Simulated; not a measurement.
# Br6Cl2, a composed functional: a self-consistent calculation at fixed positions

Program: an electronic-structure code (development build), plane waves with its own PAW datasets. The cell is a known structure type with other elements put in, at an estimated volume. It was generated, and needn't be a real material.

## Input

Lengths are in Å, energies in eV and positions fractional. Keys for the starting density, mixing and convergence are left out.

```yaml
crystal:
  lattice:
    - [3.544392, 6.125554, 0.0]
    - [3.544392, -6.125554, 0.0]
    - [2.365252, 0.0, -6.266078]
  atoms:
    - { symbol: Br, position: [0.224, 0.224, 0.798] }
    - { symbol: Br, position: [0.776, 0.776, 0.202] }
    - { symbol: Br, position: [0.962, 0.6, 0.736] }
    - { symbol: Br, position: [0.4, 0.038, 0.264] }
    - { symbol: Br, position: [0.038, 0.4, 0.264] }
    - { symbol: Br, position: [0.6, 0.962, 0.736] }
    - { symbol: Cl, position: [0.175, 0.825, 0.0] }
    - { symbol: Cl, position: [0.825, 0.175, 0.0] }
kpoints:
  mp_grid: { grid: [2, 2, 2], shift: [0, 0, 0] }
magnetization:
  spin_polarized: false
scf:
  occupations: { method: fermi_dirac }
hamiltonian:
  pseudopotentials: { kind: paw }
  xc: { exchange: pbesol, correlation: pbesol, exx: { coeff: 0.419 } }
basis:
  ecutwfc: 420
```

## Result

The hybrid ran on the mesh above. Its free energy and density were then corrected to a 3×3×3 mesh, by adding the change that a PBEsol run showed between the two meshes.

- Free energy: -18702.6249 eV per cell, -2337.8281 eV per atom (its zero depends on the PAW datasets)
- Valence electrons: 56
- k-points at the start of the run: 6
- Spin: not polarised

Electrons near each atom are the smooth valence density's integral over a sphere (radii in Å: Br 1.40, Cl 1.28). The spheres may overlap, only waves up to 11 Å⁻¹ are summed, and the values aren't ionic charges.

| Atom | Electrons |
|---|---|
| Br 1 | 5.78 |
| Br 2 | 5.78 |
| Br 3 | 5.83 |
| Br 4 | 5.83 |
| Br 5 | 5.83 |
| Br 6 | 5.83 |
| Cl 7 | 5.88 |
| Cl 8 | 5.88 |

Long-wave Fourier components of the smooth valence density, as its integral over the cell times exp(-iG·r), in electrons:

| h k l | d, Å | Re | Im |
|---|---|---|---|
| 0 0 1 | 6.266 | 13.0 | 0.00 |
| 1 -1 0 | 6.126 | -9.92 | 0.00 |
| 0 1 0 | 5.832 | 8.69 | 0.00 |
| 1 0 0 | 5.832 | 8.69 | 0.00 |
| 0 1 1 | 5.139 | 6.22 | 0.00 |
| 1 0 1 | 5.139 | 6.22 | 0.00 |
| 1 -1 1 | 4.380 | -1.94 | 0.00 |
| 1 -1 -1 | 4.380 | -1.94 | 0.00 |
| 0 1 -1 | 3.730 | 3.34 | 0.00 |
| 1 0 -1 | 3.730 | 3.34 | 0.00 |
| 1 1 1 | 3.483 | 3.85 | 0.00 |
| 1 -2 0 | 3.477 | -9.24 | 0.00 |
| 2 -1 0 | 3.477 | -9.24 | 0.00 |
| 1 1 0 | 3.316 | -10.5 | 0.00 |

This state isn't known to be the ground state.
